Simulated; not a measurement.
# Cr2S2, PBE +U: a self-consistent calculation at fixed positions

Program: an electronic-structure code (development build), plane waves with its own PAW datasets. The cell is a known structure type with other elements put in, at an estimated volume. It was generated, and needn't be a real material.

## Input

Lengths are in Å, energies in eV and positions fractional. Keys for the starting density, mixing and convergence are left out.

```yaml
crystal:
  lattice:
    - [5.17593638, 2.58796819, 2.58796819]
    - [2.58796819, 5.17593638, 2.58796819]
    - [2.58796819, 2.58796819, 5.17593638]
  atoms:
    - { symbol: Cr, position: [0.0, 0.0, 0.0], spin: 4.0 }
    - { symbol: Cr, position: [0.5, 0.5, 0.5], spin: 4.0 }
    - { symbol: S, position: [0.25, 0.25, 0.25] }
    - { symbol: S, position: [0.75, 0.75, 0.75] }
kpoints:
  mp_grid: { grid: [6, 6, 6], shift: [0.0, 0.0, 0.0] }
magnetization:
  spin_polarized: true
scf:
  occupations: { method: fermi_dirac, width: 0.0262 }
hamiltonian:
  pseudopotentials: { kind: paw }
  xc: pbe
  hubbard:
    projectors: all-electron-ortho-atomic
    sites: [{ species: Cr, l: d, u_eff: 1.51 }]
basis:
  ecutwfc: 420
```

## Result

- Free energy: -8559.9933 eV per cell, -2139.9983 eV per atom (its zero depends on the PAW datasets)
- Energy extrapolated to zero smearing: -8559.9910 eV per cell
- Valence electrons: 40
- k-points at the start of the run: 32
- Spin: collinear
- Total spin moment of the cell: about 8.0 μB

Electrons near each atom are the smooth valence density's integral over a sphere (radii in Å: Cr 1.40, S 1.32). The spheres may overlap, only waves up to 11 Å⁻¹ are summed, and the values aren't ionic charges. The spin moments are the program's own, from other spheres that don't overlap.

| Atom | Electrons | Spin moment, μB |
|---|---|---|
| Cr 1 | 13.01 | 3.62 |
| Cr 2 | 13.01 | 3.62 |
| S 3 | 5.43 | -0.10 |
| S 4 | 5.43 | -0.10 |

Long-wave Fourier components of the smooth valence density, as the integral over the cell of the density times exp(-iG·r), in electrons:

| h k l | d, Å | Re | Im |
|---|---|---|---|
| 0 1 1 | 2.988 | 13.5 | 0.00 |
| 1 0 1 | 2.988 | 13.5 | 0.00 |
| 1 1 0 | 2.988 | 13.5 | 0.00 |
| 2 2 2 | 2.988 | 13.5 | 0.00 |
| 1 2 1 | 2.588 | 20.8 | 0.00 |
| 2 1 1 | 2.588 | 20.8 | 0.00 |
| 1 1 2 | 2.588 | 20.8 | 0.00 |
| 0 1 -1 | 1.830 | 13.1 | 0.00 |
| 1 0 -1 | 1.830 | 13.1 | 0.00 |
| 1 -1 0 | 1.830 | 13.1 | 0.00 |
| 2 3 3 | 1.830 | 13.1 | 0.00 |
| 3 2 3 | 1.830 | 13.1 | 0.00 |
| 3 3 2 | 1.830 | 13.1 | 0.00 |
| 1 3 2 | 1.561 | 9.68 | 0.00 |

This state isn't known to be the ground state.
